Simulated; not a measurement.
# Y2Se6Ag2Ba2, r2SCAN: a self-consistent calculation at fixed positions

Program: an electronic-structure code (development build), plane waves with its own PAW datasets. The cell matches entry 1509225 of the Crystallography Open Database, at 1.004 times its volume per atom.

## Input

Lengths are in Å, energies in eV and positions fractional. Keys for the starting density, mixing and convergence are left out.

```yaml
crystal:
  lattice:
    - [4.244649, 0.0, 0.0]
    - [2.122325, -7.024349, 0.0]
    - [0.0, 0.0, -10.650174]
  atoms:
    - { symbol: "Y", position: [0.0, 0.0, 0.0] }
    - { symbol: "Y", position: [0.0, 0.0, 0.5] }
    - { symbol: Se, position: [0.63717, 0.72566, 0.95087] }
    - { symbol: Se, position: [0.36283, 0.27434, 0.45087] }
    - { symbol: Se, position: [0.36283, 0.27434, 0.04913] }
    - { symbol: Se, position: [0.63717, 0.72566, 0.54913] }
    - { symbol: Ag, position: [0.53155, 0.9369, 0.75] }
    - { symbol: Ag, position: [0.46845, 0.0631, 0.25] }
    - { symbol: Se, position: [0.0787, 0.8426, 0.25] }
    - { symbol: Se, position: [0.9213, 0.1574, 0.75] }
    - { symbol: Ba, position: [0.24967, 0.50066, 0.75] }
    - { symbol: Ba, position: [0.75033, 0.49934, 0.25] }
kpoints:
  mp_grid: { grid: [5, 3, 2], shift: [0.0, 0.5, 0.0] }
magnetization:
  spin_polarized: false
scf:
  occupations: { method: fermi_dirac }
  lower_state_search: "off"
hamiltonian:
  pseudopotentials: { kind: paw }
  xc: r2scan
basis:
  ecutwfc: 500
```

## Result

- Free energy: -67746.7060 eV per cell, -5645.5588 eV per atom (its zero depends on the PAW datasets)
- Energy extrapolated to zero smearing: -67746.7060 eV per cell
- Valence electrons: 176
- k-points at the start of the run: 16
- Spin: not polarised

Electrons near each atom are the smooth valence density's integral over a sphere (radii in Å: Y 1.40, Se 1.40, Ag 1.40, Ba 1.40). The spheres may overlap, only waves up to 11 Å⁻¹ are summed, and the values aren't ionic charges.

| Atom | Electrons |
|---|---|
| Y 1 | 8.73 |
| Y 2 | 8.73 |
| Se 3 | 15.15 |
| Se 4 | 15.15 |
| Se 5 | 15.15 |
| Se 6 | 15.15 |
| Ag 7 | 18.20 |
| Ag 8 | 18.20 |
| Se 9 | 15.24 |
| Se 10 | 15.24 |
| Ba 11 | 7.34 |
| Ba 12 | 7.34 |

Long-wave Fourier components of the smooth valence density, as its integral over the cell times exp(-iG·r), in electrons:

| h k l | d, Å | Re | Im |
|---|---|---|---|
| 0 1 0 | 7.024 | 42.2 | 0.00 |
| 0 1 1 | 5.864 | -6.34 | 0.00 |
| 0 1 -1 | 5.864 | 6.34 | 0.00 |
| 0 0 2 | 5.325 | -12.1 | 0.00 |
| 0 1 2 | 4.244 | -23.9 | 0.00 |
| 0 1 -2 | 4.244 | -23.9 | 0.00 |
| 1 0 0 | 4.063 | -26.6 | 0.00 |
| 1 1 0 | 4.063 | -26.6 | 0.00 |
| 1 0 1 | 3.796 | -19.5 | 0.00 |
| 1 0 -1 | 3.796 | 19.5 | 0.00 |
| 1 1 1 | 3.796 | 19.5 | 0.00 |
| 1 1 -1 | 3.796 | -19.5 | 0.00 |
| 0 2 0 | 3.512 | -14.9 | 0.00 |
| 0 2 1 | 3.336 | 6.54 | 0.00 |

This state isn't known to be the ground state.
